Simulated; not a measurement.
# Mn2Cs2C6N6, r2SCAN: a self-consistent calculation at fixed positions

Program: an electronic-structure code (development build), plane waves with its own PAW datasets. The cell is disordered. It was generated, and needn't be a real material.

## Input

Lengths are in Å, energies in eV and positions fractional. Keys for the starting density, mixing and convergence are left out.

```yaml
crystal:
  lattice:
    - [6.077551, 0.593004, -1.313501]
    - [0.719227, 7.81982, -0.762776]
    - [-0.014223, -2.538684, 7.123105]
  atoms:
    - { symbol: Mn, position: [0.576375, 0.29196, 0.739417] }
    - { symbol: Mn, position: [0.324764, 0.67147, 0.786268] }
    - { symbol: Cs, position: [0.186551, 0.191891, 0.957064] }
    - { symbol: Cs, position: [0.737264, 0.775312, 0.549679] }
    - { symbol: C, position: [0.727637, 0.144633, 0.058293] }
    - { symbol: C, position: [0.455853, 0.333744, 0.4117] }
    - { symbol: C, position: [0.154027, 0.931069, 0.316717] }
    - { symbol: C, position: [0.965679, 0.631942, 0.153783] }
    - { symbol: C, position: [0.447029, 0.558759, 0.071641] }
    - { symbol: C, position: [0.919081, 0.333035, 0.317182] }
    - { symbol: "N", position: [0.174989, 0.214094, 0.513105] }
    - { symbol: "N", position: [0.789393, 0.363087, 0.551667] }
    - { symbol: "N", position: [0.432634, 0.857447, 0.176199] }
    - { symbol: "N", position: [0.84995, 0.525768, 0.849902] }
    - { symbol: "N", position: [0.222545, 0.831682, 0.542264] }
    - { symbol: "N", position: [0.723376, 0.091046, 0.374489] }
kpoints:
  mp_grid: { grid: [3, 3, 3], shift: [0.5, 0.5, 0.0] }
magnetization:
  spin_polarized: false
scf:
  occupations: { method: gaussian, width: 0.1253 }
  lower_state_search: "off"
hamiltonian:
  pseudopotentials: { kind: paw }
  xc: r2scan
basis:
  ecutwfc: 500
```

## Result

- Free energy: -22937.1243 eV per cell, -1433.5703 eV per atom (its zero depends on the PAW datasets)
- Energy extrapolated to zero smearing: -22937.0541 eV per cell
- Valence electrons: 102
- k-points at the start of the run: 14
- Spin: not polarised

Electrons near each atom are the smooth valence density's integral over a sphere (radii in Å: Mn 1.40, Cs 1.40, C 1.06, N 1.02). The spheres may overlap, only waves up to 11 Å⁻¹ are summed, and the values aren't ionic charges.

| Atom | Electrons |
|---|---|
| Mn 1 | 13.73 |
| Mn 2 | 13.61 |
| Cs 3 | 6.69 |
| Cs 4 | 6.69 |
| C 5 | 2.96 |
| C 6 | 2.96 |
| C 7 | 2.92 |
| C 8 | 2.88 |
| C 9 | 2.98 |
| C 10 | 2.98 |
| N 11 | 4.20 |
| N 12 | 4.30 |
| N 13 | 4.22 |
| N 14 | 4.26 |
| N 15 | 4.28 |
| N 16 | 4.16 |

Long-wave Fourier components of the smooth valence density, as its integral over the cell times exp(-iG·r), in electrons:

| h k l | d, Å | Re | Im |
|---|---|---|---|
| 0 1 0 | 7.095 | -7.84 | -6.40 |
| 0 0 1 | 6.756 | -7.04 | 16.2 |
| 0 1 -1 | 6.291 | -6.77 | 17.7 |
| 1 0 0 | 6.033 | -13.0 | -2.28 |
| 1 1 -1 | 5.056 | 4.85 | -15.6 |
| 1 0 -1 | 4.919 | -5.42 | 5.70 |
| 1 1 0 | 4.892 | 18.4 | -2.53 |
| 1 -1 0 | 4.348 | -12.1 | -5.26 |
| 1 0 1 | 4.172 | 1.02 | -18.7 |
| 0 1 1 | 4.142 | -4.09 | -10.8 |
| 1 -1 1 | 3.882 | 4.95 | 2.85 |
| 0 2 -1 | 3.825 | 3.61 | -0.88 |
| 0 1 -2 | 3.664 | 3.29 | -3.05 |
| 1 2 -1 | 3.612 | 3.48 | 6.62 |

This state isn't known to be the ground state.
